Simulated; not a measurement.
# LaO6Ba2RuH, a composed functional: a self-consistent calculation at fixed positions

Program: an electronic-structure code (development build), plane waves with its own PAW datasets. The cell is a crystal's, with a point defect. It was generated, and needn't be a real material.

## Input

Lengths are in Å, energies in eV and positions fractional. Keys for the starting density, mixing and convergence are left out.

```yaml
crystal:
  lattice:
    - [3.166669, 3.004865, 4.508637]
    - [3.135546, -3.093685, 4.610704]
    - [6.267652, 0.034254, 0.060428]
  atoms:
    - { symbol: La, position: [0.503988, 0.498081, 0.991684] }
    - { symbol: O, position: [0.187962, 0.759348, 0.28536] }
    - { symbol: O, position: [0.828332, 0.254404, 0.65995] }
    - { symbol: O, position: [0.783685, 0.255761, 0.257666] }
    - { symbol: O, position: [0.221581, 0.759685, 0.752089] }
    - { symbol: Ba, position: [0.756988, 0.731712, 0.257853] }
    - { symbol: Ba, position: [0.255496, 0.237048, 0.74315] }
    - { symbol: Ru, position: [0.011241, 0.993547, 0.485626] }
    - { symbol: O, position: [0.269787, 0.163642, 0.296031] }
    - { symbol: O, position: [0.739538, 0.819386, 0.730185] }
    - { symbol: H, position: [0.707963, 0.014969, 0.82789] }
kpoints:
  mp_grid: { grid: [4, 4, 4], shift: [0.0, 0.0, 0.0] }
magnetization:
  spin_polarized: false
scf:
  occupations: { method: tetrahedron }
  lower_state_search: "off"
hamiltonian:
  pseudopotentials: { kind: paw }
  xc: { exchange: rpw86, correlation: vwn5 }
basis:
  ecutwfc: 420
```

## Result

- Free energy: -27994.4770 eV per cell, -2544.9525 eV per atom (its zero depends on the PAW datasets)
- Valence electrons: 84
- k-points at the start of the run: 36
- Spin: not polarised

Electrons near each atom are the smooth valence density's integral over a sphere (radii in Å: La 1.40, O 0.95, Ba 1.40, Ru 1.40, H 0.66). The spheres may overlap, only waves up to 11 Å⁻¹ are summed, and the values aren't ionic charges.

| Atom | Electrons |
|---|---|
| La 1 | 8.29 |
| O 2 | 5.70 |
| O 3 | 5.68 |
| O 4 | 5.67 |
| O 5 | 5.66 |
| Ba 6 | 7.35 |
| Ba 7 | 7.33 |
| Ru 8 | 15.71 |
| O 9 | 5.66 |
| O 10 | 5.65 |
| H 11 | 0.55 |

Long-wave Fourier components of the smooth valence density, as the integral over the cell of the density times exp(-iG·r), in electrons:

| h k l | d, Å | Re | Im |
|---|---|---|---|
| 1 1 1 | 5.187 | -9.84 | 0.18 |
| 0 1 0 | 5.130 | 11.7 | 0.61 |
| 0 0 1 | 5.120 | -12.5 | -0.75 |
| 1 0 0 | 4.987 | 11.3 | -0.36 |
| 1 1 0 | 4.527 | 17.7 | -2.30 |
| 1 0 1 | 4.394 | -18.2 | -1.37 |
| 0 1 1 | 4.346 | -18.2 | 2.09 |
| 1 2 1 | 3.186 | -14.9 | -0.55 |
| 0 1 -1 | 3.173 | -13.5 | 2.06 |
| 2 1 1 | 3.134 | -12.0 | -2.73 |
| 1 1 2 | 3.134 | 12.6 | -0.45 |
| 1 0 -1 | 3.088 | -14.4 | 1.54 |
| 1 -1 0 | 3.048 | 10.8 | -2.57 |
| 1 2 0 | 2.738 | -6.14 | 0.80 |

This state isn't known to be the ground state.
